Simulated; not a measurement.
# C2Tb, PBE: a self-consistent calculation at fixed positions

Program: an electronic-structure code (development build), plane waves with its own PAW datasets. The cell is disordered. It was generated, and needn't be a real material.

## Input

Lengths are in Å, energies in eV and positions fractional. Keys for the starting density, mixing and convergence are left out.

```yaml
crystal:
  lattice:
    - [3.800978, 0.187527, -0.3213]
    - [0.784081, 3.687568, -0.257144]
    - [0.057066, -0.460611, 3.326975]
  atoms:
    - { symbol: C, position: [0.958337, 0.444899, 0.697074] }
    - { symbol: C, position: [0.896589, 0.637102, 0.236956] }
    - { symbol: Tb, position: [0.371395, 0.863281, 0.739523] }
kpoints:
  mp_grid: { grid: [5, 5, 6], shift: [0.0, 0.5, 0.5] }
magnetization:
  spin_polarized: false
scf:
  occupations: { method: fermi_dirac }
  lower_state_search: "off"
hamiltonian:
  pseudopotentials: { kind: paw }
  xc: pbe
basis:
  ecutwfc: 420
```

## Result

- Free energy: -10437.7089 eV per cell, -3479.2363 eV per atom (its zero depends on the PAW datasets)
- Energy extrapolated to zero smearing: -10437.3647 eV per cell
- Valence electrons: 27
- k-points at the start of the run: 75
- Spin: not polarised

Electrons near each atom are the smooth valence density's integral over a sphere (radii in Å: C 1.06, Tb 1.40). The spheres may overlap, only waves up to 11 Å⁻¹ are summed, and the values aren't ionic charges.

| Atom | Electrons |
|---|---|
| C 1 | 3.64 |
| C 2 | 3.51 |
| Tb 3 | 17.02 |

Long-wave Fourier components of the smooth valence density, as its integral over the cell times exp(-iG·r), in electrons:

| h k l | d, Å | Re | Im |
|---|---|---|---|
| 1 0 0 | 3.687 | -4.32 | -7.23 |
| 0 1 0 | 3.585 | 4.26 | 11.1 |
| 0 0 1 | 3.292 | -1.52 | 12.3 |
| 1 1 0 | 2.970 | -2.89 | -12.4 |
| 0 1 -1 | 2.686 | 5.80 | -6.52 |
| 1 0 -1 | 2.484 | -7.90 | 6.92 |
| 1 0 1 | 2.428 | 7.62 | -5.97 |
| 1 1 -1 | 2.422 | -10.7 | -0.21 |
| 1 -1 0 | 2.298 | -10.5 | -0.76 |
| 0 1 1 | 2.228 | -4.98 | 5.15 |
| 1 1 1 | 2.038 | 9.03 | 1.62 |
| 1 -1 1 | 1.984 | -0.70 | -8.74 |
| 2 0 0 | 1.843 | 0.52 | 7.91 |
| 2 1 0 | 1.838 | -6.55 | 3.30 |

This state isn't known to be the ground state.
